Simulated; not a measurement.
# Ni2Cl2, PBE0: a self-consistent calculation at fixed positions

Program: an electronic-structure code (development build), plane waves with its own PAW datasets. The cell is a known structure type with other elements put in, at an estimated volume. It was generated, and needn't be a real material.

## Input

Lengths are in Å, energies in eV and positions fractional. Keys for the starting density, mixing and convergence are left out.

```yaml
crystal:
  lattice:
    - [1.84631952, 3.19791448, 0.0]
    - [-1.84631952, 3.19791448, 0.0]
    - [0.0, 0.0, 5.09329574]
  atoms:
    - { symbol: Ni, position: [0.0, 0.0, 0.0], spin: 2.0 }
    - { symbol: Ni, position: [0.0, 0.0, 0.5], spin: -2.0 }
    - { symbol: Cl, position: [0.33333, 0.33334, 0.25] }
    - { symbol: Cl, position: [0.66666, 0.66667, 0.75] }
kpoints:
  mp_grid: { grid: [6, 6, 4], shift: [0, 0, 0] }
magnetization:
  spin_polarized: true
scf:
  occupations: { method: fermi_dirac }
hamiltonian:
  pseudopotentials: { kind: paw }
  xc: pbe0
basis:
  ecutwfc: 420
```

## Result

- Free energy: -13838.3368 eV per cell, -3459.5842 eV per atom (its zero depends on the PAW datasets)
- Energy extrapolated to zero smearing: -13838.3368 eV per cell
- Valence electrons: 50
- k-points at the start of the run: 24
- Spin: collinear
- Total spin moment of the cell: about 0.0 μB

Electrons near each atom are the smooth valence density's integral over a sphere (radii in Å: Ni 1.38, Cl 1.28). The spheres may overlap, only waves up to 11 Å⁻¹ are summed, and the values aren't ionic charges. The spin moments are the program's own, from other spheres that don't overlap.

| Atom | Electrons | Spin moment, μB |
|---|---|---|
| Ni 1 | 17.46 | 0.95 |
| Ni 2 | 17.46 | -0.95 |
| Cl 3 | 6.38 | 0.00 |
| Cl 4 | 6.38 | 0.00 |

Long-wave Fourier components of the smooth valence density, as its integral over the cell times exp(-iG·r), in electrons:

| h k l | d, Å | Re | Im |
|---|---|---|---|
| 1 1 0 | 3.198 | 24.3 | 0.00 |
| 0 1 0 | 3.198 | 24.3 | 0.00 |
| 1 0 0 | 3.198 | 24.3 | 0.00 |
| 1 1 1 | 2.708 | 5.23 | 0.00 |
| 1 1 -1 | 2.708 | -5.13 | 0.00 |
| 0 1 1 | 2.708 | -5.23 | 0.00 |
| 0 1 -1 | 2.708 | 5.13 | 0.00 |
| 1 0 1 | 2.708 | -5.09 | 0.00 |
| 1 0 -1 | 2.708 | 5.09 | 0.00 |
| 0 0 2 | 2.547 | 19.7 | 0.00 |
| 0 1 2 | 1.992 | 22.7 | 0.00 |
| 0 1 -2 | 1.992 | 22.3 | 0.00 |
| 1 0 2 | 1.992 | 22.5 | 0.00 |
| 1 0 -2 | 1.992 | 22.5 | 0.00 |

This state isn't known to be the ground state.
